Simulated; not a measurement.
# H4Cl4, PBEsol: a self-consistent calculation at fixed positions

Program: an electronic-structure code (development build), plane waves with its own PAW datasets. The cell is a known structure type with other elements put in, at an estimated volume, with no exact symmetry. It was generated, and needn't be a real material.

## Input

Lengths are in Å, energies in eV and positions fractional. Keys for the starting density, mixing and convergence are left out.

```yaml
crystal:
  lattice:
    - [-2.70011673, 2.59080642, 5.34658775]
    - [2.67445296, -2.76216394, 5.41943561]
    - [2.80770546, 2.79690579, -0.04925532]
  atoms:
    - { symbol: H, position: [0.998007, 0.992438, 0.971207] }
    - { symbol: H, position: [0.989353, 0.505561, 0.50421] }
    - { symbol: H, position: [0.496828, 0.986701, 0.485338] }
    - { symbol: H, position: [0.499587, 0.486509, 0.029142] }
    - { symbol: Cl, position: [0.249183, 0.251891, 0.010068] }
    - { symbol: Cl, position: [0.243669, 0.752441, 0.48705] }
    - { symbol: Cl, position: [0.753359, 0.24794, 0.473363] }
    - { symbol: Cl, position: [0.739455, 0.762515, 0.003338] }
kpoints:
  mp_grid: { grid: [3, 3, 5], shift: [0.0, 0.0, 0.5] }
magnetization:
  spin_polarized: false
scf:
  occupations: { method: fermi_dirac }
hamiltonian:
  pseudopotentials: { kind: paw }
  xc: pbesol
basis:
  ecutwfc: 420
```

## Result

- Free energy: -4296.9901 eV per cell, -537.1238 eV per atom (its zero depends on the PAW datasets)
- Energy extrapolated to zero smearing: -4296.9666 eV per cell
- Valence electrons: 32
- k-points at the start of the run: 23
- Spin: not polarised

Electrons near each atom are the smooth valence density's integral over a sphere (radii in Å: H 0.66, Cl 1.28). The spheres may overlap, only waves up to 11 Å⁻¹ are summed, and the values aren't ionic charges.

| Atom | Electrons |
|---|---|
| H 1 | 0.28 |
| H 2 | 0.28 |
| H 3 | 0.29 |
| H 4 | 0.29 |
| Cl 5 | 5.92 |
| Cl 6 | 5.92 |
| Cl 7 | 5.92 |
| Cl 8 | 5.92 |

Long-wave Fourier components of the smooth valence density, as its integral over the cell times exp(-iG·r), in electrons:

| h k l | d, Å | Re | Im |
|---|---|---|---|
| 0 1 0 | 6.256 | 0.56 | 0.03 |
| 1 0 0 | 6.144 | 0.00 | 0.02 |
| 1 1 0 | 5.381 | 0.00 | 0.21 |
| 0 0 1 | 3.962 | 0.06 | -1.61 |
| 1 -1 0 | 3.792 | -0.04 | 0.54 |
| 0 1 -1 | 3.364 | 0.69 | -0.21 |
| 1 0 -1 | 3.357 | -0.65 | -0.16 |
| 0 1 1 | 3.330 | -0.35 | -0.03 |
| 1 0 1 | 3.303 | -0.30 | 0.20 |
| 1 2 0 | 3.267 | -0.28 | -0.09 |
| 1 1 -1 | 3.230 | -13.3 | 0.76 |
| 2 1 0 | 3.219 | 0.57 | 0.02 |
| 1 1 1 | 3.152 | -12.9 | -0.42 |
| 0 2 0 | 3.128 | -12.8 | 0.88 |

This state isn't known to be the ground state.
